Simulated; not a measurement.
# LaS2Rb, PBE: a self-consistent calculation at fixed positions

Program: an electronic-structure code (development build), plane waves with its own PAW datasets. The cell matches entry 4030785 of the Crystallography Open Database, at 1.032 times its volume per atom.

## Input

Lengths are in Å, energies in eV and positions fractional. Keys for the starting density, mixing and convergence are left out.

```yaml
crystal:
  lattice:
    - [4.341687, 0.0, 0.0]
    - [-2.170843, 3.760016, 0.0]
    - [-2.170843, 1.253339, 7.724615]
  atoms:
    - { symbol: La, position: [0.5, 0.5, 0.5] }
    - { symbol: S, position: [0.2337, 0.7663, 0.7011] }
    - { symbol: S, position: [0.7663, 0.2337, 0.2989] }
    - { symbol: Rb, position: [0.0, 0.0, 0.0] }
kpoints:
  mp_grid: { grid: [5, 5, 3], shift: [0.5, 0.5, 0.0] }
magnetization:
  spin_polarized: false
scf:
  occupations: { method: gaussian, width: 0.1885 }
  lower_state_search: "off"
hamiltonian:
  pseudopotentials: { kind: paw }
  xc: pbe
basis:
  ecutwfc: 420
```

## Result

- Free energy: -11329.1869 eV per cell, -2832.2967 eV per atom (its zero depends on the PAW datasets)
- Energy extrapolated to zero smearing: -11329.1869 eV per cell
- Valence electrons: 32
- k-points at the start of the run: 24
- Spin: not polarised

Electrons near each atom are the smooth valence density's integral over a sphere (radii in Å: La 1.40, S 1.32, Rb 1.40). The spheres may overlap, only waves up to 11 Å⁻¹ are summed, and the values aren't ionic charges.

| Atom | Electrons |
|---|---|
| La 1 | 8.13 |
| S 2 | 5.33 |
| S 3 | 5.33 |
| Rb 4 | 7.47 |

Long-wave Fourier components of the smooth valence density, as its integral over the cell times exp(-iG·r), in electrons:

| h k l | d, Å | Re | Im |
|---|---|---|---|
| 0 0 1 | 7.725 | -4.68 | 0.00 |
| 0 0 2 | 3.862 | 4.84 | 0.00 |
| 1 0 0 | 3.712 | 0.66 | 0.00 |
| 1 -1 -1 | 3.712 | 0.66 | 0.00 |
| 0 1 0 | 3.712 | 0.66 | 0.00 |
| 1 0 -1 | 3.576 | 3.38 | 0.00 |
| 1 -1 0 | 3.576 | 3.38 | 0.00 |
| 0 1 1 | 3.576 | 3.38 | 0.00 |
| 1 0 1 | 3.154 | 14.2 | 0.00 |
| 1 -1 -2 | 3.154 | 14.2 | 0.00 |
| 0 1 -1 | 3.154 | 14.2 | 0.00 |
| 1 0 -2 | 2.920 | 2.71 | 0.00 |
| 1 -1 1 | 2.920 | 2.71 | 0.00 |
| 0 1 2 | 2.920 | 2.71 | 0.00 |

This state isn't known to be the ground state.
